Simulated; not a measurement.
# C4NH11, r2SCAN: a self-consistent calculation at fixed positions

Program: an electronic-structure code (development build), plane waves with its own PAW datasets. The system is an isolated atom, molecule or cluster in a periodic box.

## Input

Lengths are in Å, energies in eV and positions fractional. Keys for the starting density, mixing and convergence are left out.

```yaml
crystal:
  lattice:
    - [15.09745, 0.0, 0.0]
    - [0.0, 16.263383, 0.0]
    - [0.0, 0.0, 15.981874]
  atoms:
    - { symbol: C, position: [0.502568465, 0.422883864, 0.604946753] }
    - { symbol: C, position: [0.492801208, 0.416796165, 0.511853757] }
    - { symbol: "N", position: [0.552865194, 0.474135988, 0.46840797] }
    - { symbol: C, position: [0.527490074, 0.561879686, 0.477831495] }
    - { symbol: C, position: [0.447417139, 0.575046435, 0.425182567] }
    - { symbol: H, position: [0.47777988, 0.374143476, 0.634340157] }
    - { symbol: H, position: [0.467319872, 0.475524806, 0.628889868] }
    - { symbol: H, position: [0.5718914, 0.432535987, 0.618179837] }
    - { symbol: H, position: [0.423494646, 0.433298309, 0.492994671] }
    - { symbol: H, position: [0.502747996, 0.359330516, 0.492497162] }
    - { symbol: H, position: [0.612919425, 0.465692749, 0.497733609] }
    - { symbol: H, position: [0.578308117, 0.598585338, 0.463738502] }
    - { symbol: H, position: [0.507997796, 0.571466962, 0.542781934] }
    - { symbol: H, position: [0.387080575, 0.553663185, 0.455406814] }
    - { symbol: H, position: [0.454900589, 0.540608105, 0.365659843] }
    - { symbol: H, position: [0.443320188, 0.640669484, 0.413701051] }
kpoints:
  mp_grid: { grid: [1, 1, 1], shift: [0.0, 0.0, 0.0] }
magnetization:
  spin_polarized: false
scf:
  occupations: { method: fermi_dirac }
  lower_state_search: "off"
hamiltonian:
  pseudopotentials: { kind: paw }
  xc: r2scan
basis:
  ecutwfc: 500
```

## Result

- Free energy: -1568.4380 eV per cell, -98.0274 eV per atom (its zero depends on the PAW datasets)
- Energy extrapolated to zero smearing: -1568.4380 eV per cell
- Valence electrons: 32
- k-points at the start of the run: 1
- Spin: not polarised

Electrons near each atom are the smooth valence density's integral over a sphere (radii in Å: C 1.06, N 1.02, H 0.66). The spheres may overlap, only waves up to 11 Å⁻¹ are summed, and the values aren't ionic charges.

| Atom | Electrons |
|---|---|
| C 1 | 4.83 |
| C 2 | 4.84 |
| N 3 | 5.46 |
| C 4 | 4.86 |
| C 5 | 4.69 |
| H 6 | 1.01 |
| H 7 | 0.90 |
| H 8 | 0.90 |
| H 9 | 0.86 |
| H 10 | 1.02 |
| H 11 | 0.96 |
| H 12 | 1.02 |
| H 13 | 0.90 |
| H 14 | 0.89 |
| H 15 | 0.86 |
| H 16 | 0.89 |

Long-wave Fourier components of the smooth valence density, as its integral over the cell times exp(-iG·r), in electrons:

| h k l | d, Å | Re | Im |
|---|---|---|---|
| 0 1 0 | 16.263 | -28.1 | -1.62 |
| 0 0 1 | 15.982 | -28.6 | -0.16 |
| 1 0 0 | 15.097 | -29.9 | 0.45 |
| 0 1 1 | 11.399 | 28.7 | 1.49 |
| 0 1 -1 | 11.399 | 21.6 | 1.00 |
| 1 1 0 | 11.065 | 27.1 | 1.09 |
| 1 -1 0 | 11.065 | 25.5 | -2.36 |
| 1 0 1 | 10.975 | 26.0 | -0.75 |
| 1 0 -1 | 10.975 | 27.4 | -0.58 |
| 1 1 1 | 9.097 | -27.0 | -1.00 |
| 1 1 -1 | 9.097 | -21.3 | -0.07 |
| 1 -1 1 | 9.097 | -18.9 | 2.55 |
| 1 -1 -1 | 9.097 | -26.7 | 1.74 |
| 0 2 0 | 8.132 | 18.4 | 2.57 |

This state isn't known to be the ground state.
